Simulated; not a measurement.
# Nb2CaSb2, HSE06: a self-consistent calculation at fixed positions

Program: an electronic-structure code (development build), plane waves with its own PAW datasets. The cell is a known structure type with other elements put in, then strained and with its atoms displaced. It was generated, and needn't be a real material.

## Input

Lengths are in Å, energies in eV and positions fractional. Keys for the starting density, mixing and convergence are left out.

```yaml
crystal:
  lattice:
    - [4.496235, 0.001201, 0.010675]
    - [-2.247078, 3.984729, 0.003701]
    - [0.017942, 0.017541, 7.626236]
  atoms:
    - { symbol: Nb, position: [0.316308, 0.665348, 0.628756], spin: 1.0 }
    - { symbol: Nb, position: [0.658173, 0.342826, 0.376095], spin: -1.0 }
    - { symbol: Ca, position: [0.024886, 0.023113, 0.988157] }
    - { symbol: Sb, position: [0.323018, 0.669213, 0.254046] }
    - { symbol: Sb, position: [0.662597, 0.31658, 0.750492] }
kpoints:
  mp_grid: { grid: [5, 5, 3], shift: [0, 0, 0] }
magnetization:
  spin_polarized: true
scf:
  occupations: { method: gaussian, width: 0.2726 }
hamiltonian:
  pseudopotentials: { kind: paw }
  xc: hse06
basis:
  ecutwfc: 420
```

## Result

- Free energy: -23904.6585 eV per cell, -4780.9317 eV per atom (its zero depends on the PAW datasets)
- Energy extrapolated to zero smearing: -23904.6232 eV per cell
- Valence electrons: 66
- k-points at the start of the run: 38
- Spin: collinear
- Total spin moment of the cell: about 0.0 μB

Electrons near each atom are the smooth valence density's integral over a sphere (radii in Å: Nb 1.40, Ca 1.40, Sb 1.40). The spheres may overlap, only waves up to 11 Å⁻¹ are summed, and the values aren't ionic charges. The spin moments are the program's own, from other spheres that don't overlap.

| Atom | Electrons | Spin moment, μB |
|---|---|---|
| Nb 1 | 11.16 | 0.58 |
| Nb 2 | 11.14 | -0.61 |
| Ca 3 | 8.37 | 0.00 |
| Sb 4 | 13.35 | 0.02 |
| Sb 5 | 13.38 | -0.02 |

Long-wave Fourier components of the smooth valence density, as its integral over the cell times exp(-iG·r), in electrons:

| h k l | d, Å | Re | Im |
|---|---|---|---|
| 0 0 1 | 7.626 | -7.76 | 0.91 |
| 0 1 0 | 3.985 | -12.2 | -1.19 |
| 1 0 0 | 3.917 | -11.9 | -2.20 |
| 1 -1 0 | 3.915 | -14.0 | -0.98 |
| 0 0 2 | 3.813 | -14.8 | 1.60 |
| 0 1 1 | 3.539 | 20.7 | 0.24 |
| 0 1 -1 | 3.526 | 3.58 | -2.60 |
| 1 0 1 | 3.493 | 3.78 | -0.08 |
| 1 -1 1 | 3.486 | 18.5 | -0.23 |
| 1 -1 -1 | 3.480 | 4.83 | 1.05 |
| 1 0 -1 | 3.475 | 19.0 | -0.82 |
| 0 1 2 | 2.761 | 22.6 | -0.44 |
| 0 1 -2 | 2.749 | 2.51 | -0.97 |
| 1 0 2 | 2.741 | 2.98 | -0.42 |

This state isn't known to be the ground state.
